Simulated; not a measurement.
# Sm2H2Ge2Ti2, r2SCAN +U: a self-consistent calculation at fixed positions

Program: an electronic-structure code (development build), plane waves with its own PAW datasets. The cell is a known structure type with other elements put in, at an estimated volume. It was generated, and needn't be a real material.

## Input

Lengths are in Å, energies in eV and positions fractional. Keys for the starting density, mixing and convergence are left out.

```yaml
crystal:
  lattice:
    - [4.13827978, 0.0, 0.0]
    - [0.0, 4.13827978, 0.0]
    - [0.0, 0.0, 7.92316759]
  atoms:
    - { symbol: Sm, position: [0.25, 0.25, 0.6709], spin: 5.0 }
    - { symbol: Sm, position: [0.75, 0.75, 0.3291], spin: 5.0 }
    - { symbol: H, position: [0.25, 0.75, 0.5] }
    - { symbol: H, position: [0.75, 0.25, 0.5] }
    - { symbol: Ge, position: [0.25, 0.25, 0.1643] }
    - { symbol: Ge, position: [0.75, 0.75, 0.8357] }
    - { symbol: Ti, position: [0.75, 0.25, 0.0], spin: 1.0 }
    - { symbol: Ti, position: [0.25, 0.75, 0.0], spin: 1.0 }
kpoints:
  mp_grid: { grid: [4, 4, 3], shift: [0.5, 0.5, 0.0] }
magnetization:
  spin_polarized: true
scf:
  occupations: { method: fermi_dirac }
hamiltonian:
  pseudopotentials: { kind: paw }
  xc: r2scan
  hubbard:
    projectors: all-electron-ortho-atomic
    sites:
      - { species: Sm, l: f, u_eff: 2.4 }
      - { species: Ti, l: d, u_eff: 6.68 }
basis:
  ecutwfc: 500
```

## Result

- Free energy: -30156.3297 eV per cell, -3769.5412 eV per atom (its zero depends on the PAW datasets)
- Energy extrapolated to zero smearing: -30156.2648 eV per cell
- Valence electrons: 86
- k-points at the start of the run: 24 (the crystal's symmetry wasn't imposed)
- Spin: collinear
- Total spin moment of the cell: about 14.0 μB

Electrons near each atom are the smooth valence density's integral over a sphere (radii in Å: Sm 1.40, H 0.66, Ge 1.40, Ti 1.40). The spheres may overlap, only waves up to 11 Å⁻¹ are summed, and the values aren't ionic charges. The spin moments are the program's own, from other spheres that don't overlap.

| Atom | Electrons | Spin moment, μB |
|---|---|---|
| Sm 1 | 13.69 | 5.39 |
| Sm 2 | 13.69 | 5.39 |
| H 3 | 0.66 | -0.02 |
| H 4 | 0.66 | -0.02 |
| Ge 5 | 13.58 | -0.16 |
| Ge 6 | 13.58 | -0.16 |
| Ti 7 | 11.22 | 1.26 |
| Ti 8 | 11.22 | 1.26 |

Long-wave Fourier components of the smooth valence density, as its integral over the cell times exp(-iG·r), in electrons:

| h k l | d, Å | Re | Im |
|---|---|---|---|
| 0 0 1 | 7.923 | 19.9 | 0.00 |
| 0 1 0 | 4.138 | -0.04 | 0.00 |
| 0 0 2 | 3.962 | -3.33 | 0.00 |
| 0 1 1 | 3.668 | -0.65 | 0.00 |
| 0 1 -1 | 3.668 | 0.57 | 0.00 |
| 1 0 1 | 3.668 | -0.58 | 0.00 |
| 1 0 -1 | 3.668 | 0.58 | 0.00 |
| 1 1 0 | 2.926 | -20.5 | 0.00 |
| 1 -1 0 | 2.926 | 20.5 | 0.00 |
| 0 1 2 | 2.862 | -30.8 | 0.00 |
| 0 1 -2 | 2.862 | 30.7 | 0.00 |
| 1 0 2 | 2.862 | -30.7 | 0.00 |
| 1 0 -2 | 2.862 | 30.7 | 0.00 |
| 1 1 1 | 2.745 | 10.1 | 0.00 |

A later search on this cell and these settings reached a lower state, so the state above isn't the ground state. An open f shell has many self-consistent states, and a run often ends in a higher one.
